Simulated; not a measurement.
# Ni4H4Sn4Ce4, r2SCAN: a self-consistent calculation at fixed positions

Program: an electronic-structure code (development build), plane waves with its own PAW datasets. The cell is strained, with displaced atoms. It was generated, and needn't be a real material.

## Input

Lengths are in Å, energies in eV and positions fractional. Keys for the starting density, mixing and convergence are left out.

```yaml
crystal:
  lattice:
    - [7.109451, -0.120346, 0.217582]
    - [-0.140431, 8.354666, 0.056944]
    - [0.132209, 0.029652, 4.314857]
  atoms:
    - { symbol: Ni, position: [0.793045, 0.895219, 0.225323] }
    - { symbol: Ni, position: [0.206993, 0.10864, 0.721692] }
    - { symbol: Ni, position: [0.712402, 0.405937, 0.722502] }
    - { symbol: Ni, position: [0.288837, 0.596188, 0.226875] }
    - { symbol: H, position: [0.427965, 0.071347, 0.75872] }
    - { symbol: H, position: [0.572074, 0.930307, 0.255509] }
    - { symbol: H, position: [0.083269, 0.568845, 0.268474] }
    - { symbol: H, position: [0.92466, 0.421354, 0.761681] }
    - { symbol: Sn, position: [0.656394, 0.575449, 0.268852] }
    - { symbol: Sn, position: [0.34532, 0.423901, 0.745323] }
    - { symbol: Sn, position: [0.823581, 0.080004, 0.757414] }
    - { symbol: Sn, position: [0.18806, 0.921588, 0.24997] }
    - { symbol: Ce, position: [0.003745, 0.301757, 0.212074] }
    - { symbol: Ce, position: [0.990306, 0.692722, 0.734261] }
    - { symbol: Ce, position: [0.490914, 0.81007, 0.712439] }
    - { symbol: Ce, position: [0.508006, 0.196976, 0.217693] }
kpoints:
  mp_grid: { grid: [3, 2, 4], shift: [0.5, 0.0, 0.0] }
magnetization:
  spin_polarized: false
scf:
  occupations: { method: fermi_dirac, width: 0.0755 }
  lower_state_search: standard
hamiltonian:
  pseudopotentials: { kind: paw }
  xc: r2scan
basis:
  ecutwfc: 500
```

## Result

- Free energy: -73966.5154 eV per cell, -4622.9072 eV per atom (its zero depends on the PAW datasets)
- Energy extrapolated to zero smearing: -73966.3124 eV per cell
- Valence electrons: 180
- k-points at the start of the run: 14
- Spin: not polarised

Electrons near each atom are the smooth valence density's integral over a sphere (radii in Å: Ni 1.38, H 0.66, Sn 1.40, Ce 1.40). The spheres may overlap, only waves up to 11 Å⁻¹ are summed, and the values aren't ionic charges.

| Atom | Electrons |
|---|---|
| Ni 1 | 17.80 |
| Ni 2 | 17.80 |
| Ni 3 | 17.98 |
| Ni 4 | 17.97 |
| H 5 | 0.70 |
| H 6 | 0.72 |
| H 7 | 0.77 |
| H 8 | 0.74 |
| Sn 9 | 12.50 |
| Sn 10 | 12.50 |
| Sn 11 | 12.46 |
| Sn 12 | 12.46 |
| Ce 13 | 9.36 |
| Ce 14 | 9.34 |
| Ce 15 | 9.40 |
| Ce 16 | 9.40 |

Long-wave Fourier components of the smooth valence density, as its integral over the cell times exp(-iG·r), in electrons:

| h k l | d, Å | Re | Im |
|---|---|---|---|
| 0 1 0 | 8.350 | -1.45 | -0.65 |
| 1 0 0 | 7.096 | -2.70 | -0.01 |
| 1 -1 0 | 5.502 | 18.8 | 0.11 |
| 1 1 0 | 5.318 | 18.3 | -1.01 |
| 0 0 1 | 4.308 | -1.10 | 0.04 |
| 0 2 0 | 4.175 | 22.1 | -0.24 |
| 0 1 1 | 3.853 | 33.0 | -0.08 |
| 0 1 -1 | 3.805 | -30.1 | 0.82 |
| 1 0 1 | 3.788 | 0.19 | 0.82 |
| 1 -2 0 | 3.654 | 24.7 | 1.85 |
| 1 0 -1 | 3.586 | 3.70 | -0.83 |
| 2 0 0 | 3.548 | -45.7 | 1.65 |
| 1 2 0 | 3.546 | -30.5 | -0.55 |
| 1 -1 1 | 3.456 | 17.0 | 8.16 |

This state isn't known to be the ground state.
